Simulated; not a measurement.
# O4Ag2Cu2, r2SCAN +U: a self-consistent calculation at fixed positions

Program: an electronic-structure code (development build), plane waves with its own PAW datasets. The cell matches entry 1509289 of the Crystallography Open Database, at 1.013 times its volume per atom.

## Input

Lengths are in Å, energies in eV and positions fractional. Keys for the starting density, mixing and convergence are left out.

```yaml
crystal:
  lattice:
    - [3.05082051, 1.41041949, 0.0]
    - [6.10164103, -2.82083898, 0.0]
    - [1.82130309, 0.0, -5.60972158]
  atoms:
    - { symbol: O, position: [0.1457, 0.07285, 0.301] }
    - { symbol: O, position: [0.1457, 0.57285, 0.301] }
    - { symbol: O, position: [0.8543, 0.42715, 0.699] }
    - { symbol: O, position: [0.8543, 0.92715, 0.699] }
    - { symbol: Ag, position: [0.0, 0.0, 0.0] }
    - { symbol: Ag, position: [0.0, 0.5, 0.0] }
    - { symbol: Cu, position: [0.5, 0.25, 0.5] }
    - { symbol: Cu, position: [0.5, 0.75, 0.5] }
kpoints:
  mp_grid: { grid: [7, 4, 3], shift: [0.0, 0.5, 0.5] }
magnetization:
  spin_polarized: true
scf:
  occupations: { method: fermi_dirac }
hamiltonian:
  pseudopotentials: { kind: paw }
  xc: r2scan
  hubbard:
    projectors: all-electron-ortho-atomic
    sites: [{ species: Cu, l: d, u_eff: 2.34 }]
basis:
  ecutwfc: 500
```

## Result

- Free energy: -30736.8555 eV per cell, -3842.1069 eV per atom (its zero depends on the PAW datasets)
- Energy extrapolated to zero smearing: -30736.8306 eV per cell
- Valence electrons: 100
- k-points at the start of the run: 42
- Spin: collinear, with every site's spin moment under 0.01 μB

Electrons near each atom are the smooth valence density's integral over a sphere (radii in Å: O 0.95, Ag 1.40, Cu 1.40). The spheres may overlap, only waves up to 11 Å⁻¹ are summed, and the values aren't ionic charges.

| Atom | Electrons |
|---|---|
| O 1 | 5.62 |
| O 2 | 5.62 |
| O 3 | 5.62 |
| O 4 | 5.62 |
| Ag 5 | 17.96 |
| Ag 6 | 17.96 |
| Cu 7 | 19.48 |
| Cu 8 | 19.48 |

Long-wave Fourier components of the smooth valence density, as its integral over the cell times exp(-iG·r), in electrons:

| h k l | d, Å | Re | Im |
|---|---|---|---|
| 0 0 1 | 5.610 | -8.27 | 0.00 |
| 1 2 1 | 2.980 | -18.2 | 0.00 |
| 1 2 0 | 2.902 | 48.5 | 0.00 |
| 0 0 2 | 2.805 | 38.4 | 0.00 |
| 0 2 0 | 2.537 | 4.94 | 0.00 |
| 1 0 0 | 2.537 | 4.94 | 0.00 |
| 0 2 1 | 2.438 | 33.0 | 0.00 |
| 1 0 1 | 2.438 | 33.0 | 0.00 |
| 1 2 2 | 2.425 | 58.8 | 0.00 |
| 1 2 -1 | 2.303 | 9.07 | 0.00 |
| 0 2 -1 | 2.203 | 51.1 | 0.00 |
| 1 0 -1 | 2.203 | 51.1 | 0.00 |
| 0 2 2 | 2.022 | -5.94 | 0.00 |
| 1 0 2 | 2.022 | -5.94 | 0.00 |

This state isn't known to be the ground state.
